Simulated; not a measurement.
# SnTaI3, PBE: a self-consistent calculation at fixed positions

Program: an electronic-structure code (development build), plane waves with its own PAW datasets. The cell is a known structure type with other elements put in, at an estimated volume. It was generated, and needn't be a real material.

## Input

Lengths are in Å, energies in eV and positions fractional. Keys for the starting density, mixing and convergence are left out.

```yaml
crystal:
  lattice:
    - [5.463458, 0.0, 0.0]
    - [0.0, 5.463458, 0.0]
    - [0.0, 0.0, 5.463458]
  atoms:
    - { symbol: Sn, position: [0.0, 0.0, 0.0] }
    - { symbol: Ta, position: [0.5, 0.5, 0.5] }
    - { symbol: I, position: [0.0, 0.5, 0.5] }
    - { symbol: I, position: [0.5, 0.0, 0.5] }
    - { symbol: I, position: [0.5, 0.5, 0.0] }
kpoints:
  mp_grid: { grid: [4, 4, 4], shift: [0.0, 0.0, 0.0] }
magnetization:
  spin_polarized: false
scf:
  occupations: { method: fermi_dirac }
  lower_state_search: "off"
hamiltonian:
  pseudopotentials: { kind: paw }
  xc: pbe
basis:
  ecutwfc: 420
```

## Result

- Free energy: -38492.8234 eV per cell, -7698.5647 eV per atom (its zero depends on the PAW datasets)
- Energy extrapolated to zero smearing: -38492.6867 eV per cell
- Valence electrons: 78
- k-points at the start of the run: 10
- Spin: not polarised

Electrons near each atom are the smooth valence density's integral over a sphere (radii in Å: Sn 1.40, Ta 1.40, I 1.40). The spheres may overlap, only waves up to 11 Å⁻¹ are summed, and the values aren't ionic charges.

| Atom | Electrons |
|---|---|
| Sn 1 | 11.91 |
| Ta 2 | 11.26 |
| I 3 | 15.17 |
| I 4 | 15.17 |
| I 5 | 15.17 |

Long-wave Fourier components of the smooth valence density, as its integral over the cell times exp(-iG·r), in electrons:

| h k l | d, Å | Re | Im |
|---|---|---|---|
| 0 0 1 | 5.463 | -13.0 | 0.00 |
| 0 1 0 | 5.463 | -13.0 | 0.00 |
| 1 0 0 | 5.463 | -13.0 | 0.00 |
| 0 1 1 | 3.863 | 5.88 | 0.00 |
| 0 1 -1 | 3.863 | 5.88 | 0.00 |
| 1 0 1 | 3.863 | 5.88 | 0.00 |
| 1 0 -1 | 3.863 | 5.88 | 0.00 |
| 1 1 0 | 3.863 | 5.88 | 0.00 |
| 1 -1 0 | 3.863 | 5.88 | 0.00 |
| 1 1 1 | 3.154 | 33.0 | 0.00 |
| 1 1 -1 | 3.154 | 33.0 | 0.00 |
| 1 -1 1 | 3.154 | 33.0 | 0.00 |
| 1 -1 -1 | 3.154 | 33.0 | 0.00 |
| 0 0 2 | 2.732 | 41.0 | 0.00 |

This state isn't known to be the ground state.
